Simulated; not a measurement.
# KH5, PBE: a self-consistent calculation at fixed positions

Program: an electronic-structure code (development build), plane waves with its own PAW datasets. The system is an isolated atom, molecule or cluster in a periodic box.

## Input

Lengths are in Å, energies in eV and positions fractional. Keys for the starting density, mixing and convergence are left out.

```yaml
crystal:
  lattice:
    - [12.285795, 0.0, 0.0]
    - [0.0, 12.285795, 0.0]
    - [0.0, 0.0, 12.285795]
  atoms:
    - { symbol: K, position: [0.5, 0.5, 0.5] }
    - { symbol: H, position: [0.682315753, 0.5, 0.5] }
    - { symbol: H, position: [0.408842123, 0.657890074, 0.5] }
    - { symbol: H, position: [0.408842123, 0.342109926, 0.5] }
    - { symbol: H, position: [0.5, 0.5, 0.682315753] }
    - { symbol: H, position: [0.5, 0.5, 0.317684247] }
kpoints:
  mp_grid: { grid: [1, 1, 1], shift: [0.0, 0.0, 0.0] }
magnetization:
  spin_polarized: false
scf:
  occupations: { method: fermi_dirac }
  lower_state_search: "off"
hamiltonian:
  pseudopotentials: { kind: paw }
  xc: pbe
basis:
  ecutwfc: 420
```

## Result

- Free energy: -1604.6953 eV per cell, -267.4492 eV per atom (its zero depends on the PAW datasets)
- Energy extrapolated to zero smearing: -1604.4230 eV per cell
- Valence electrons: 14
- k-points at the start of the run: 1
- Spin: not polarised

Electrons near each atom are the smooth valence density's integral over a sphere (radii in Å: K 1.40, H 0.66). The spheres may overlap, only waves up to 11 Å⁻¹ are summed, and the values aren't ionic charges.

| Atom | Electrons |
|---|---|
| K 1 | 7.93 |
| H 2 | 0.48 |
| H 3 | 0.48 |
| H 4 | 0.48 |
| H 5 | 0.48 |
| H 6 | 0.48 |

Long-wave Fourier components of the smooth valence density, as its integral over the cell times exp(-iG·r), in electrons:

| h k l | d, Å | Re | Im |
|---|---|---|---|
| 0 0 1 | 12.286 | -12.2 | 0.00 |
| 0 1 0 | 12.286 | -12.5 | 0.00 |
| 1 0 0 | 12.286 | -12.5 | -0.19 |
| 0 1 1 | 8.687 | 10.9 | 0.00 |
| 0 1 -1 | 8.687 | 10.9 | 0.00 |
| 1 0 1 | 8.687 | 10.9 | 0.18 |
| 1 0 -1 | 8.687 | 10.9 | 0.18 |
| 1 1 0 | 8.687 | 11.3 | -0.33 |
| 1 -1 0 | 8.687 | 11.3 | -0.33 |
| 1 1 1 | 7.093 | -9.73 | 0.32 |
| 1 1 -1 | 7.093 | -9.73 | 0.32 |
| 1 -1 1 | 7.093 | -9.73 | 0.32 |
| 1 -1 -1 | 7.093 | -9.73 | 0.32 |
| 0 0 2 | 6.143 | 8.97 | 0.00 |

This state isn't known to be the ground state.
